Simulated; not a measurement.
# Se6Os2, r2SCAN: a self-consistent calculation at fixed positions

Program: an electronic-structure code (development build), plane waves with its own PAW datasets. The cell is a known structure type with other elements put in, then strained and with its atoms displaced. It was generated, and needn't be a real material.

## Input

Lengths are in Å, energies in eV and positions fractional. Keys for the starting density, mixing and convergence are left out.

```yaml
crystal:
  lattice:
    - [5.209884, -0.033482, 0.135691]
    - [-0.023332, 3.698695, -0.185221]
    - [-0.952851, -0.452675, 9.239166]
  atoms:
    - { symbol: Se, position: [0.873144, 0.745737, 0.154324] }
    - { symbol: Se, position: [0.098807, 0.251457, 0.834176] }
    - { symbol: Se, position: [0.50258, 0.819218, 0.177419] }
    - { symbol: Se, position: [0.496575, 0.205721, 0.810297] }
    - { symbol: Os, position: [0.728923, 0.208774, 0.302278] }
    - { symbol: Os, position: [0.336454, 0.749693, 0.676803] }
    - { symbol: Se, position: [0.754048, 0.79181, 0.573812] }
    - { symbol: Se, position: [0.237456, 0.258424, 0.423656] }
kpoints:
  mp_grid: { grid: [4, 5, 2], shift: [0.5, 0.0, 0.0] }
magnetization:
  spin_polarized: false
scf:
  occupations: { method: fermi_dirac }
  lower_state_search: "off"
hamiltonian:
  pseudopotentials: { kind: paw }
  xc: r2scan
total_charge: -1
basis:
  ecutwfc: 500
```

## Result

- Free energy: -55644.6424 eV per cell, -6955.5803 eV per atom (its zero depends on the PAW datasets)
- Energy extrapolated to zero smearing: -55644.5676 eV per cell
- Valence electrons: 129
- k-points at the start of the run: 20
- Spin: not polarised

Electrons near each atom are the smooth valence density's integral over a sphere (radii in Å: Se 1.40, Os 1.40). The spheres may overlap, only waves up to 11 Å⁻¹ are summed, and the values aren't ionic charges.

| Atom | Electrons |
|---|---|
| Se 1 | 15.83 |
| Se 2 | 15.35 |
| Se 3 | 16.23 |
| Se 4 | 15.91 |
| Os 5 | 15.32 |
| Os 6 | 15.18 |
| Se 7 | 15.01 |
| Se 8 | 14.95 |

Long-wave Fourier components of the smooth valence density, as its integral over the cell times exp(-iG·r), in electrons:

| h k l | d, Å | Re | Im |
|---|---|---|---|
| 0 0 1 | 9.226 | -10.1 | 0.10 |
| 1 0 0 | 5.195 | -13.7 | 3.54 |
| 1 0 -1 | 4.686 | -22.1 | 5.38 |
| 0 0 2 | 4.613 | -30.7 | -4.19 |
| 1 0 1 | 4.383 | 25.5 | -1.13 |
| 0 1 0 | 3.685 | 13.4 | -0.70 |
| 1 0 -2 | 3.591 | -6.89 | -8.21 |
| 0 1 -1 | 3.545 | -10.5 | 2.33 |
| 1 0 2 | 3.323 | 32.7 | 3.68 |
| 0 1 1 | 3.311 | 10.7 | -2.00 |
| 0 0 3 | 3.075 | -29.0 | -1.41 |
| 1 -1 0 | 3.037 | 11.1 | 10.6 |
| 0 1 -2 | 3.029 | -70.0 | 7.17 |
| 1 1 0 | 2.975 | -27.2 | 0.75 |

This state isn't known to be the ground state.
